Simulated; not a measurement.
# GeK2Cl6, r2SCAN: a self-consistent calculation at fixed positions

Program: an electronic-structure code (development build), plane waves with its own PAW datasets. The cell is a known structure type with other elements put in, then strained and with its atoms displaced. It was generated, and needn't be a real material.

## Input

Lengths are in Å, energies in eV and positions fractional. Keys for the starting density, mixing and convergence are left out.

```yaml
crystal:
  lattice:
    - [-0.02763, 4.931152, 4.947988]
    - [4.991012, -0.030453, 4.950811]
    - [4.943102, 4.886065, 0.017457]
  atoms:
    - { symbol: Ge, position: [0.983985, 0.001397, 0.99922] }
    - { symbol: K, position: [0.260088, 0.295549, 0.24876] }
    - { symbol: K, position: [0.707154, 0.765648, 0.741347] }
    - { symbol: Cl, position: [0.815712, 0.216058, 0.210482] }
    - { symbol: Cl, position: [0.230363, 0.765902, 0.23641] }
    - { symbol: Cl, position: [0.26692, 0.740587, 0.711471] }
    - { symbol: Cl, position: [0.744192, 0.259202, 0.740341] }
    - { symbol: Cl, position: [0.244299, 0.252333, 0.756311] }
    - { symbol: Cl, position: [0.73944, 0.750654, 0.254026] }
kpoints:
  mp_grid: { grid: [3, 3, 3], shift: [0.0, 0.0, 0.0] }
magnetization:
  spin_polarized: false
scf:
  occupations: { method: tetrahedron }
  lower_state_search: "off"
hamiltonian:
  pseudopotentials: { kind: paw }
  xc: r2scan
basis:
  ecutwfc: 500
```

## Result

- Free energy: -13902.0522 eV per cell, -1544.6725 eV per atom (its zero depends on the PAW datasets)
- Valence electrons: 74
- k-points at the start of the run: 14
- Spin: not polarised

Electrons near each atom are the smooth valence density's integral over a sphere (radii in Å: Ge 1.40, K 1.40, Cl 1.28). The spheres may overlap, only waves up to 11 Å⁻¹ are summed, and the values aren't ionic charges.

| Atom | Electrons |
|---|---|
| Ge 1 | 12.83 |
| K 2 | 7.78 |
| K 3 | 7.79 |
| Cl 4 | 6.30 |
| Cl 5 | 6.20 |
| Cl 6 | 6.13 |
| Cl 7 | 6.16 |
| Cl 8 | 6.18 |
| Cl 9 | 6.17 |

Long-wave Fourier components of the smooth valence density, as its integral over the cell times exp(-iG·r), in electrons:

| h k l | d, Å | Re | Im |
|---|---|---|---|
| 0 1 0 | 5.745 | 11.9 | 0.30 |
| 1 0 0 | 5.741 | 11.7 | 0.39 |
| 1 1 1 | 5.698 | 15.4 | 0.86 |
| 0 0 1 | 5.671 | 12.0 | 0.19 |
| 0 1 1 | 4.980 | 9.89 | -2.44 |
| 1 1 0 | 4.941 | 9.07 | 0.49 |
| 1 0 1 | 4.923 | 9.08 | -2.19 |
| 1 -1 0 | 3.528 | 13.4 | 6.82 |
| 1 2 1 | 3.515 | 12.1 | -3.95 |
| 1 0 -1 | 3.500 | 14.0 | 5.20 |
| 2 1 1 | 3.493 | 11.5 | -0.44 |
| 0 1 -1 | 3.482 | 12.7 | -2.47 |
| 1 1 2 | 3.475 | 13.0 | -3.72 |
| 0 2 1 | 3.013 | 10.6 | -1.53 |

This state isn't known to be the ground state.
